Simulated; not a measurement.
# Sn2Cd2B8Li4, r2SCAN: a self-consistent calculation at fixed positions

Program: an electronic-structure code (development build), plane waves with its own PAW datasets. The cell is a known structure type with other elements put in, at an estimated volume. It was generated, and needn't be a real material.

## Input

Lengths are in Å, energies in eV and positions fractional. Keys for the starting density, mixing and convergence are left out.

```yaml
crystal:
  lattice:
    - [6.76802, 0.0, 0.0]
    - [0.0, 5.92826, 0.0]
    - [0.0, 0.0, 5.520077]
  atoms:
    - { symbol: Sn, position: [0.5, 0.16993, 0.80797] }
    - { symbol: Sn, position: [0.0, 0.83007, 0.30797] }
    - { symbol: Cd, position: [0.5, 0.84284, 0.30459] }
    - { symbol: Cd, position: [0.0, 0.15716, 0.80459] }
    - { symbol: B, position: [0.5, 0.18476, 0.1754] }
    - { symbol: B, position: [0.0, 0.81524, 0.6754] }
    - { symbol: B, position: [0.5, 0.84406, 0.6973] }
    - { symbol: B, position: [0.0, 0.15594, 0.1973] }
    - { symbol: B, position: [0.25928, 0.3368, 0.6806] }
    - { symbol: B, position: [0.24072, 0.6632, 0.1806] }
    - { symbol: B, position: [0.74072, 0.3368, 0.6806] }
    - { symbol: B, position: [0.75928, 0.6632, 0.1806] }
    - { symbol: Li, position: [0.2453, 0.3324, 0.304] }
    - { symbol: Li, position: [0.2547, 0.6676, 0.804] }
    - { symbol: Li, position: [0.7547, 0.3324, 0.304] }
    - { symbol: Li, position: [0.7453, 0.6676, 0.804] }
kpoints:
  mp_grid: { grid: [3, 3, 3], shift: [0.0, 0.5, 0.0] }
magnetization:
  spin_polarized: false
scf:
  occupations: { method: fermi_dirac }
  lower_state_search: "off"
hamiltonian:
  pseudopotentials: { kind: paw }
  xc: r2scan
basis:
  ecutwfc: 500
```

## Result

- Free energy: -30656.2931 eV per cell, -1916.0183 eV per atom (its zero depends on the PAW datasets)
- Energy extrapolated to zero smearing: -30656.1896 eV per cell
- Valence electrons: 104
- k-points at the start of the run: 8
- Spin: not polarised

Electrons near each atom are the smooth valence density's integral over a sphere (radii in Å: Sn 1.40, Cd 1.40, B 1.15, Li 1.40). The spheres may overlap, only waves up to 11 Å⁻¹ are summed, and the values aren't ionic charges.

| Atom | Electrons |
|---|---|
| Sn 1 | 13.13 |
| Sn 2 | 13.13 |
| Cd 3 | 19.20 |
| Cd 4 | 19.20 |
| B 5 | 2.70 |
| B 6 | 2.70 |
| B 7 | 2.70 |
| B 8 | 2.70 |
| B 9 | 2.66 |
| B 10 | 2.66 |
| B 11 | 2.66 |
| B 12 | 2.66 |
| Li 13 | 3.36 |
| Li 14 | 3.36 |
| Li 15 | 3.36 |
| Li 16 | 3.36 |

Long-wave Fourier components of the smooth valence density, as its integral over the cell times exp(-iG·r), in electrons:

| h k l | d, Å | Re | Im |
|---|---|---|---|
| 0 1 0 | 5.928 | 25.5 | 0.00 |
| 1 1 0 | 4.459 | 0.00 | -8.21 |
| 1 -1 0 | 4.459 | 0.00 | 8.21 |
| 1 0 1 | 4.278 | 3.05 | 10.1 |
| 1 0 -1 | 4.278 | 3.05 | -10.1 |
| 0 1 1 | 4.040 | 33.7 | -12.4 |
| 0 1 -1 | 4.040 | -33.7 | -12.4 |
| 1 1 1 | 3.469 | 2.26 | 6.66 |
| 1 1 -1 | 3.469 | 2.26 | -6.66 |
| 1 -1 1 | 3.469 | 2.26 | 6.66 |
| 1 -1 -1 | 3.469 | 2.26 | -6.66 |
| 2 0 0 | 3.384 | 39.1 | 0.00 |
| 0 2 0 | 2.964 | -28.0 | 0.00 |
| 2 1 0 | 2.939 | 31.0 | 0.00 |

This state isn't known to be the ground state.
